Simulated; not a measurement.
# Pt2As2, PBE: a self-consistent calculation at fixed positions

Program: an electronic-structure code (development build), plane waves with its own PAW datasets. The cell is a known structure type with other elements put in, then strained and with its atoms displaced. It was generated, and needn't be a real material.

## Input

Lengths are in Å, energies in eV and positions fractional. Keys for the starting density, mixing and convergence are left out.

```yaml
crystal:
  lattice:
    - [1.808189, 3.178657, -0.000664]
    - [-1.920558, 3.243534, 0.040556]
    - [-0.054757, 0.030596, 5.203664]
  atoms:
    - { symbol: Pt, position: [0.888827, 0.008325, 0.992993] }
    - { symbol: Pt, position: [0.984309, 0.917562, 0.564538] }
    - { symbol: As, position: [0.363589, 0.333649, 0.267476] }
    - { symbol: As, position: [0.632967, 0.740413, 0.736379] }
kpoints:
  mp_grid: { grid: [6, 6, 4], shift: [0.0, 0.5, 0.0] }
magnetization:
  spin_polarized: false
scf:
  occupations: { method: fermi_dirac }
  lower_state_search: "off"
hamiltonian:
  pseudopotentials: { kind: paw }
  xc: pbe
basis:
  ecutwfc: 420
```

## Result

- Free energy: -34752.6305 eV per cell, -8688.1576 eV per atom (its zero depends on the PAW datasets)
- Energy extrapolated to zero smearing: -34752.5959 eV per cell
- Valence electrons: 66
- k-points at the start of the run: 72
- Spin: not polarised

Electrons near each atom are the smooth valence density's integral over a sphere (radii in Å: Pt 1.40, As 1.40). The spheres may overlap, only waves up to 11 Å⁻¹ are summed, and the values aren't ionic charges.

| Atom | Electrons |
|---|---|
| Pt 1 | 17.79 |
| Pt 2 | 18.24 |
| As 3 | 14.52 |
| As 4 | 15.97 |

Long-wave Fourier components of the smooth valence density, as its integral over the cell times exp(-iG·r), in electrons:

| h k l | d, Å | Re | Im |
|---|---|---|---|
| 0 0 1 | 5.202 | -1.27 | 6.61 |
| 0 1 0 | 3.272 | 15.8 | 6.59 |
| 1 1 0 | 3.209 | 7.78 | 16.1 |
| 1 0 0 | 3.175 | 6.31 | 8.38 |
| 0 1 1 | 2.801 | -17.1 | 3.07 |
| 1 1 1 | 2.746 | 14.4 | 0.37 |
| 0 1 -1 | 2.740 | 22.0 | -13.0 |
| 1 0 -1 | 2.725 | 14.4 | 1.59 |
| 1 1 -1 | 2.718 | -11.5 | 0.21 |
| 1 0 1 | 2.696 | -14.8 | 9.61 |
| 0 0 2 | 2.601 | -1.96 | -5.60 |
| 0 1 2 | 2.061 | 19.9 | -3.49 |
| 1 1 2 | 2.032 | 16.3 | 1.99 |
| 1 0 -2 | 2.025 | 16.6 | 9.17 |

This state isn't known to be the ground state.
